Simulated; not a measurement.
# Al12Zr4, BLYP: a self-consistent calculation at fixed positions

Program: an electronic-structure code (development build), plane waves with its own PAW datasets. The cell is a slab in vacuum. It was generated, and needn't be a real material.

## Input

Lengths are in Å, energies in eV and positions fractional. Keys for the starting density, mixing and convergence are left out.

```yaml
crystal:
  lattice:
    - [3.961536, 0.0, 0.0]
    - [-0.02278, 3.994477, 0.0]
    - [0.0, 0.0, 26.30608]
  atoms:
    - { symbol: Al, position: [0.823891, 0.281645, 0.206656] }
    - { symbol: Al, position: [0.260107, 0.758478, 0.522972] }
    - { symbol: Al, position: [0.274791, 0.849705, 0.202081] }
    - { symbol: Al, position: [0.836009, 0.277202, 0.516054] }
    - { symbol: Al, position: [0.869474, 0.308799, 0.034768] }
    - { symbol: Al, position: [0.390408, 0.815863, 0.36772] }
    - { symbol: Al, position: [0.337374, 0.79939, 0.04149] }
    - { symbol: Al, position: [0.718955, 0.281026, 0.368661] }
    - { symbol: Al, position: [0.803156, 0.741646, 0.291286] }
    - { symbol: Al, position: [0.413844, 0.14009, 0.598723] }
    - { symbol: Al, position: [0.850261, 0.786835, 0.130794] }
    - { symbol: Al, position: [0.313181, 0.294607, 0.463732] }
    - { symbol: Zr, position: [0.285879, 0.282763, 0.121696] }
    - { symbol: Zr, position: [0.834045, 0.717124, 0.455146] }
    - { symbol: Zr, position: [0.317324, 0.240448, 0.28001] }
    - { symbol: Zr, position: [0.850317, 0.787087, 0.607248] }
kpoints:
  mp_grid: { grid: [5, 5, 1], shift: [0.5, 0.0, 0.0] }
magnetization:
  spin_polarized: false
scf:
  occupations: { method: fermi_dirac }
  lower_state_search: "off"
hamiltonian:
  pseudopotentials: { kind: paw }
  xc: blyp
basis:
  ecutwfc: 420
```

## Result

- Free energy: -23270.2898 eV per cell, -1454.3931 eV per atom (its zero depends on the PAW datasets)
- Energy extrapolated to zero smearing: -23270.1653 eV per cell
- Valence electrons: 84
- k-points at the start of the run: 13
- Spin: not polarised

Electrons near each atom are the smooth valence density's integral over a sphere (radii in Å: Al 1.40, Zr 1.40). The spheres may overlap, only waves up to 11 Å⁻¹ are summed, and the values aren't ionic charges.

| Atom | Electrons |
|---|---|
| Al 1 | 2.37 |
| Al 2 | 2.66 |
| Al 3 | 2.43 |
| Al 4 | 2.74 |
| Al 5 | 1.95 |
| Al 6 | 2.35 |
| Al 7 | 2.01 |
| Al 8 | 2.35 |
| Al 9 | 2.28 |
| Al 10 | 2.53 |
| Al 11 | 2.36 |
| Al 12 | 2.66 |
| Zr 13 | 10.28 |
| Zr 14 | 10.56 |
| Zr 15 | 10.33 |
| Zr 16 | 10.23 |

Long-wave Fourier components of the smooth valence density, as its integral over the cell times exp(-iG·r), in electrons:

| h k l | d, Å | Re | Im |
|---|---|---|---|
| 0 0 1 | 26.306 | -20.8 | -30.4 |
| 0 0 2 | 13.153 | 8.00 | -16.5 |
| 0 0 3 | 8.769 | -6.09 | 2.47 |
| 0 0 4 | 6.577 | -5.15 | -6.61 |
| 0 0 5 | 5.261 | -5.13 | -10.1 |
| 0 0 6 | 4.384 | -8.02 | 25.7 |
| 0 1 0 | 3.994 | 0.34 | -0.30 |
| 1 0 0 | 3.962 | 3.01 | -1.45 |
| 0 1 1 | 3.949 | -14.6 | -12.9 |
| 0 1 -1 | 3.949 | 12.3 | -16.8 |
| 1 0 1 | 3.917 | -17.7 | -8.69 |
| 1 0 -1 | 3.917 | 6.36 | -19.0 |
| 0 1 2 | 3.822 | -3.32 | 10.7 |
| 0 1 -2 | 3.822 | -0.95 | 14.8 |

This state isn't known to be the ground state.
